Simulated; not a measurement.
# IrLiGa2, PBE: a self-consistent calculation at fixed positions

Program: an electronic-structure code (development build), plane waves with its own PAW datasets. The cell matches entry 1527263 of the Crystallography Open Database, at 1.015 times its volume per atom.

## Input

Lengths are in Å, energies in eV and positions fractional. Keys for the starting density, mixing and convergence are left out.

```yaml
crystal:
  lattice:
    - [0.0, 3.016945, 3.016945]
    - [3.016945, 0.0, 3.016945]
    - [3.016945, 3.016945, 0.0]
  atoms:
    - { symbol: Ir, position: [0.0, 0.0, 0.0] }
    - { symbol: Li, position: [0.5, 0.5, 0.5] }
    - { symbol: Ga, position: [0.25, 0.25, 0.25] }
    - { symbol: Ga, position: [0.75, 0.75, 0.75] }
kpoints:
  mp_grid: { grid: [5, 5, 5], shift: [0.0, 0.0, 0.0] }
magnetization:
  spin_polarized: false
scf:
  occupations: { method: fermi_dirac }
  lower_state_search: "off"
hamiltonian:
  pseudopotentials: { kind: paw }
  xc: pbe
basis:
  ecutwfc: 420
```

## Result

- Free energy: -19707.9457 eV per cell, -4926.9864 eV per atom (its zero depends on the PAW datasets)
- Energy extrapolated to zero smearing: -19707.9127 eV per cell
- Valence electrons: 46
- k-points at the start of the run: 10
- Spin: not polarised

Electrons near each atom are the smooth valence density's integral over a sphere (radii in Å: Ir 1.40, Li 1.40, Ga 1.40). The spheres may overlap, only waves up to 11 Å⁻¹ are summed, and the values aren't ionic charges.

| Atom | Electrons |
|---|---|
| Ir 1 | 16.23 |
| Li 2 | 3.22 |
| Ga 3 | 12.27 |
| Ga 4 | 12.27 |

Long-wave Fourier components of the smooth valence density, as the integral over the cell of the density times exp(-iG·r), in electrons:

| h k l | d, Å | Re | Im |
|---|---|---|---|
| 1 1 1 | 3.484 | 9.35 | 0.00 |
| 0 0 1 | 3.484 | 9.35 | 0.00 |
| 0 1 0 | 3.484 | 9.35 | 0.00 |
| 1 0 0 | 3.484 | 9.35 | 0.00 |
| 0 1 1 | 3.017 | -6.27 | 0.00 |
| 1 0 1 | 3.017 | -6.27 | 0.00 |
| 1 1 0 | 3.017 | -6.27 | 0.00 |
| 1 2 1 | 2.133 | 22.4 | 0.00 |
| 2 1 1 | 2.133 | 22.4 | 0.00 |
| 0 1 -1 | 2.133 | 22.4 | 0.00 |
| 1 0 -1 | 2.133 | 22.4 | 0.00 |
| 1 1 2 | 2.133 | 22.4 | 0.00 |
| 1 -1 0 | 2.133 | 22.4 | 0.00 |
| 1 2 2 | 1.819 | 3.25 | 0.00 |

This state isn't known to be the ground state.
